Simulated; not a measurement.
# O8Cr3K, PBE: a self-consistent calculation at fixed positions

Program: an electronic-structure code (development build), plane waves with its own PAW datasets. The cell matches entry 1528206 of the Crystallography Open Database, at 1.040 times its volume per atom.

## Input

Lengths are in Å, energies in eV and positions fractional. Keys for the starting density, mixing and convergence are left out.

```yaml
crystal:
  lattice:
    - [4.352679, 2.768736, 0.0]
    - [4.352679, -2.768736, 0.0]
    - [0.89643, 0.0, -7.688829]
  atoms:
    - { symbol: O, position: [0.225, 0.225, 0.449] }
    - { symbol: O, position: [0.775, 0.775, 0.551] }
    - { symbol: O, position: [0.274, 0.774, 0.685] }
    - { symbol: O, position: [0.226, 0.726, 0.315] }
    - { symbol: O, position: [0.726, 0.226, 0.315] }
    - { symbol: O, position: [0.774, 0.274, 0.685] }
    - { symbol: Cr, position: [0.0, 0.0, 0.5] }
    - { symbol: Cr, position: [0.625, 0.625, 0.707] }
    - { symbol: Cr, position: [0.375, 0.375, 0.293] }
    - { symbol: K, position: [0.0, 0.0, 0.0] }
    - { symbol: O, position: [0.682, 0.682, 0.892] }
    - { symbol: O, position: [0.318, 0.318, 0.108] }
kpoints:
  mp_grid: { grid: [4, 4, 3], shift: [0.0, 0.0, 0.5] }
magnetization:
  spin_polarized: false
scf:
  occupations: { method: fermi_dirac }
  lower_state_search: "off"
hamiltonian:
  pseudopotentials: { kind: paw }
  xc: pbe
basis:
  ecutwfc: 420
```

## Result

- Free energy: -16212.5662 eV per cell, -1351.0472 eV per atom (its zero depends on the PAW datasets)
- Energy extrapolated to zero smearing: -16212.4189 eV per cell
- Valence electrons: 99
- k-points at the start of the run: 17
- Spin: not polarised

Electrons near each atom are the smooth valence density's integral over a sphere (radii in Å: O 0.95, Cr 1.40, K 1.40). The spheres may overlap, only waves up to 11 Å⁻¹ are summed, and the values aren't ionic charges.

| Atom | Electrons |
|---|---|
| O 1 | 5.69 |
| O 2 | 5.69 |
| O 3 | 5.72 |
| O 4 | 5.72 |
| O 5 | 5.72 |
| O 6 | 5.72 |
| Cr 7 | 13.82 |
| Cr 8 | 16.97 |
| Cr 9 | 16.97 |
| K 10 | 7.82 |
| O 11 | 5.72 |
| O 12 | 5.72 |

Long-wave Fourier components of the smooth valence density, as its integral over the cell times exp(-iG·r), in electrons:

| h k l | d, Å | Re | Im |
|---|---|---|---|
| 0 0 1 | 7.689 | -22.9 | 0.00 |
| 1 0 0 | 4.663 | -0.69 | 0.00 |
| 0 1 0 | 4.663 | -0.69 | 0.00 |
| 1 1 0 | 4.323 | 20.7 | 0.00 |
| 1 0 1 | 4.102 | -29.0 | 0.00 |
| 0 1 1 | 4.102 | -29.0 | 0.00 |
| 1 1 1 | 3.970 | 21.7 | 0.00 |
| 0 1 -1 | 3.881 | 18.0 | 0.00 |
| 1 0 -1 | 3.881 | 18.0 | 0.00 |
| 0 0 2 | 3.844 | -5.07 | 0.00 |
| 1 1 -1 | 3.595 | -36.5 | 0.00 |
| 0 1 2 | 3.062 | 30.1 | 0.00 |
| 1 0 2 | 3.062 | 30.1 | 0.00 |
| 1 1 2 | 3.054 | -10.6 | 0.00 |

This state isn't known to be the ground state.
